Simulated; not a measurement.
# YbSe, PBE: a self-consistent calculation at fixed positions

Program: an electronic-structure code (development build), plane waves with its own PAW datasets. The cell is a known structure type with other elements put in, at an estimated volume. It was generated, and needn't be a real material.

## Input

Lengths are in Å, energies in eV and positions fractional. Keys for the starting density, mixing and convergence are left out.

```yaml
crystal:
  lattice:
    - [3.76756, 0.0, 0.0]
    - [0.0, 3.76756, 0.0]
    - [0.0, 0.0, 3.76756]
  atoms:
    - { symbol: Yb, position: [0.5, 0.5, 0.5] }
    - { symbol: Se, position: [0.0, 0.0, 0.0] }
kpoints:
  mp_grid: { grid: [5, 5, 5], shift: [0.0, 0.0, 0.0] }
magnetization:
  spin_polarized: false
scf:
  occupations: { method: cold, width: 0.1824 }
  lower_state_search: "off"
hamiltonian:
  pseudopotentials: { kind: paw }
  xc: pbe
basis:
  ecutwfc: 420
```

## Result

- Free energy: -19266.9120 eV per cell, -9633.4560 eV per atom (its zero depends on the PAW datasets)
- Energy extrapolated to zero smearing: -19266.9887 eV per cell
- Valence electrons: 40
- k-points at the start of the run: 10
- Spin: not polarised

Electrons near each atom are the smooth valence density's integral over a sphere (radii in Å: Yb 1.40, Se 1.40). The spheres may overlap, only waves up to 11 Å⁻¹ are summed, and the values aren't ionic charges.

| Atom | Electrons |
|---|---|
| Yb 1 | 21.96 |
| Se 2 | 15.02 |

Long-wave Fourier components of the smooth valence density, as its integral over the cell times exp(-iG·r), in electrons:

| h k l | d, Å | Re | Im |
|---|---|---|---|
| 0 0 1 | 3.768 | -5.98 | 0.00 |
| 0 1 0 | 3.768 | -5.98 | 0.00 |
| 1 0 0 | 3.768 | -5.98 | 0.00 |
| 0 1 1 | 2.664 | 25.3 | 0.00 |
| 0 1 -1 | 2.664 | 25.3 | 0.00 |
| 1 0 1 | 2.664 | 25.3 | 0.00 |
| 1 0 -1 | 2.664 | 25.3 | 0.00 |
| 1 1 0 | 2.664 | 25.3 | 0.00 |
| 1 -1 0 | 2.664 | 25.3 | 0.00 |
| 1 1 1 | 2.175 | -4.74 | 0.00 |
| 1 1 -1 | 2.175 | -4.74 | 0.00 |
| 1 -1 1 | 2.175 | -4.74 | 0.00 |
| 1 -1 -1 | 2.175 | -4.74 | 0.00 |
| 0 0 2 | 1.884 | 18.4 | 0.00 |

This state isn't known to be the ground state.
